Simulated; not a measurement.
# TiSe2, PBEsol with spin-orbit coupling: a self-consistent calculation at fixed positions

Program: an electronic-structure code (development build), plane waves with its own PAW datasets. The cell is a known structure type with other elements put in, at an estimated volume. It was generated, and needn't be a real material.

## Input

Lengths are in Å, energies in eV and positions fractional. Keys for the starting density, mixing and convergence are left out.

```yaml
crystal:
  lattice:
    - [3.49598982, 0.0, 0.0]
    - [-1.74799491, 3.02762009, 0.0]
    - [0.0, 0.0, 6.05971602]
  atoms:
    - { symbol: Ti, position: [0.0, 0.0, 0.0], spin: 1, spin_axis: [0.01161, 0.64454, -0.76449] }
    - { symbol: Se, position: [0.3333, 0.6667, 0.25] }
    - { symbol: Se, position: [0.6667, 0.3333, 0.75] }
kpoints:
  mp_grid: { grid: [6, 6, 3], shift: [0.0, 0.0, 0.5] }
magnetization:
  noncollinear: true
  spin_orbit: true
scf:
  occupations: { method: gaussian, width: 0.0118 }
hamiltonian:
  pseudopotentials: { kind: paw_fr }
  xc: pbesol
basis:
  ecutwfc: 420
```

## Result

- Free energy: -13326.1062 eV per cell, -4442.0354 eV per atom (its zero depends on the PAW datasets)
- Energy extrapolated to zero smearing: -13326.1061 eV per cell
- Valence electrons: 44
- k-points at the start of the run: 56
- Spin: spinor wavefunctions
- Total spin moment of the cell: about (0.0, 0.0, 0.0) μB

Electrons near each atom are the smooth valence density's integral over a sphere (radii in Å: Ti 1.40, Se 1.40). The spheres may overlap, only waves up to 11 Å⁻¹ are summed, and the values aren't ionic charges. The spin moments are the program's own, under a smooth weight round each atom that overlaps its neighbours', so an atom can show some of a neighbour's spin and they needn't add up to the total.

| Atom | Electrons | Spin moment (x, y, z), μB |
|---|---|---|
| Ti 1 | 11.10 | 0.00, 0.03, -0.03 |
| Se 2 | 15.09 | 0.00, 0.00, 0.00 |
| Se 3 | 15.09 | 0.00, 0.00, 0.00 |

Long-wave Fourier components of the smooth valence density, as its integral over the cell times exp(-iG·r), in electrons:

| h k l | d, Å | Re | Im |
|---|---|---|---|
| 0 0 1 | 6.060 | 10.3 | 0.00 |
| 0 0 2 | 3.030 | -14.6 | 0.00 |
| 0 1 0 | 3.028 | -3.65 | 0.00 |
| 1 0 0 | 3.028 | -3.65 | 0.00 |
| 1 -1 0 | 3.028 | -3.66 | 0.00 |
| 0 1 1 | 2.708 | 24.2 | 0.00 |
| 0 1 -1 | 2.708 | -11.0 | 0.00 |
| 1 0 1 | 2.708 | -11.0 | 0.00 |
| 1 0 -1 | 2.708 | 24.2 | 0.00 |
| 1 -1 1 | 2.708 | 24.2 | 0.00 |
| 1 -1 -1 | 2.708 | -11.0 | 0.00 |
| 0 1 2 | 2.142 | 13.6 | 0.00 |
| 0 1 -2 | 2.142 | 13.4 | 0.00 |
| 1 0 2 | 2.142 | 13.4 | 0.00 |

This state isn't known to be the ground state.
